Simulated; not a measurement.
# ReN2F6Co3S2Ge2, a composed functional +U: a self-consistent calculation at fixed positions

Program: an electronic-structure code (development build), plane waves with its own PAW datasets. The cell is a stack of two films. It was generated, and needn't be a real material.

## Input

Lengths are in Å, energies in eV and positions fractional. Keys for the starting density, mixing and convergence are left out.

```yaml
crystal:
  lattice:
    - [5.543735, 0.030808, 0.029787]
    - [2.745184, -4.821612, 0.016948]
    - [0.053964, -0.004298, 10.213359]
  atoms:
    - { symbol: Re, position: [0.909415, 0.252948, 0.270108], spin: 2.0 }
    - { symbol: "N", position: [0.571405, 0.918955, 0.115843] }
    - { symbol: "N", position: [0.244093, 0.58285, 0.429098] }
    - { symbol: F, position: [0.748805, 0.564796, 0.398669] }
    - { symbol: F, position: [0.215699, 0.093794, 0.402106] }
    - { symbol: F, position: [0.749544, 0.087803, 0.398825] }
    - { symbol: F, position: [0.056607, 0.411213, 0.145313] }
    - { symbol: F, position: [0.590928, 0.412746, 0.149295] }
    - { symbol: F, position: [0.055525, 0.943012, 0.144092] }
    - { symbol: Co, position: [0.794965, 0.710441, 0.655781], spin: 3.0 }
    - { symbol: Co, position: [0.781858, 0.221793, 0.659108], spin: 3.0 }
    - { symbol: Co, position: [0.288689, 0.706762, 0.654678], spin: 3.0 }
    - { symbol: S, position: [0.969652, 0.874684, 0.778413] }
    - { symbol: S, position: [0.28847, 0.209526, 0.880897] }
    - { symbol: Ge, position: [0.292353, 0.216817, 0.65499] }
    - { symbol: Ge, position: [0.626313, 0.545953, 0.824837] }
kpoints:
  mp_grid: { grid: [4, 4, 2], shift: [0.0, 0.5, 0.0] }
magnetization:
  spin_polarized: true
scf:
  occupations: { method: methfessel_paxton, width: 0.079 }
hamiltonian:
  pseudopotentials: { kind: paw }
  xc: { exchange: rpw86, correlation: lyp }
  hubbard:
    projectors: all-electron-ortho-atomic
    sites:
      - { species: Co, l: d, u_eff: 4.93 }
      - { species: Re, l: d, u_eff: 3.9 }
basis:
  ecutwfc: 420
```

## Result

- Free energy: -42528.1727 eV per cell, -2658.0108 eV per atom (its zero depends on the PAW datasets)
- Energy extrapolated to zero smearing: -42528.1722 eV per cell
- Valence electrons: 158
- k-points at the start of the run: 16
- Spin: collinear
- Total spin moment of the cell: about 2.0 μB

Electrons near each atom are the smooth valence density's integral over a sphere (radii in Å: Re 1.40, N 1.02, F 0.96, Co 1.39, S 1.32, Ge 1.40). The spheres may overlap, only waves up to 11 Å⁻¹ are summed, and the values aren't ionic charges. The spin moments are the program's own, from other spheres that don't overlap.

| Atom | Electrons | Spin moment, μB |
|---|---|---|
| Re 1 | 13.58 | 0.98 |
| N 2 | 4.04 | -2.50 |
| N 3 | 4.10 | -2.23 |
| F 4 | 6.67 | 0.00 |
| F 5 | 6.67 | 0.00 |
| F 6 | 6.66 | 0.00 |
| F 7 | 6.67 | 0.02 |
| F 8 | 6.65 | 0.02 |
| F 9 | 6.64 | 0.01 |
| Co 10 | 16.66 | 1.66 |
| Co 11 | 16.67 | 1.67 |
| Co 12 | 16.80 | 1.58 |
| S 13 | 5.95 | -0.03 |
| S 14 | 5.09 | 0.22 |
| Ge 15 | 12.81 | -0.06 |
| Ge 16 | 12.77 | -0.04 |

Long-wave Fourier components of the smooth valence density, as its integral over the cell times exp(-iG·r), in electrons:

| h k l | d, Å | Re | Im |
|---|---|---|---|
| 0 0 1 | 10.213 | -30.3 | 25.5 |
| 0 0 2 | 5.106 | -39.9 | -35.4 |
| 0 1 0 | 4.837 | -9.89 | -10.9 |
| 1 0 0 | 4.833 | 9.03 | 17.2 |
| 1 1 0 | 4.787 | 15.4 | -19.2 |
| 1 0 1 | 4.383 | -4.46 | -17.5 |
| 0 1 1 | 4.373 | -22.4 | -8.54 |
| 0 1 -1 | 4.370 | 16.1 | 7.03 |
| 1 0 -1 | 4.354 | -4.67 | 13.6 |
| 1 1 1 | 4.351 | -9.40 | -3.48 |
| 1 1 -1 | 4.318 | 5.46 | -1.75 |
| 1 0 2 | 3.526 | -11.7 | -17.9 |
| 0 1 2 | 3.513 | 11.2 | 4.27 |
| 0 1 -2 | 3.510 | 1.04 | 6.50 |

This state isn't known to be the ground state.
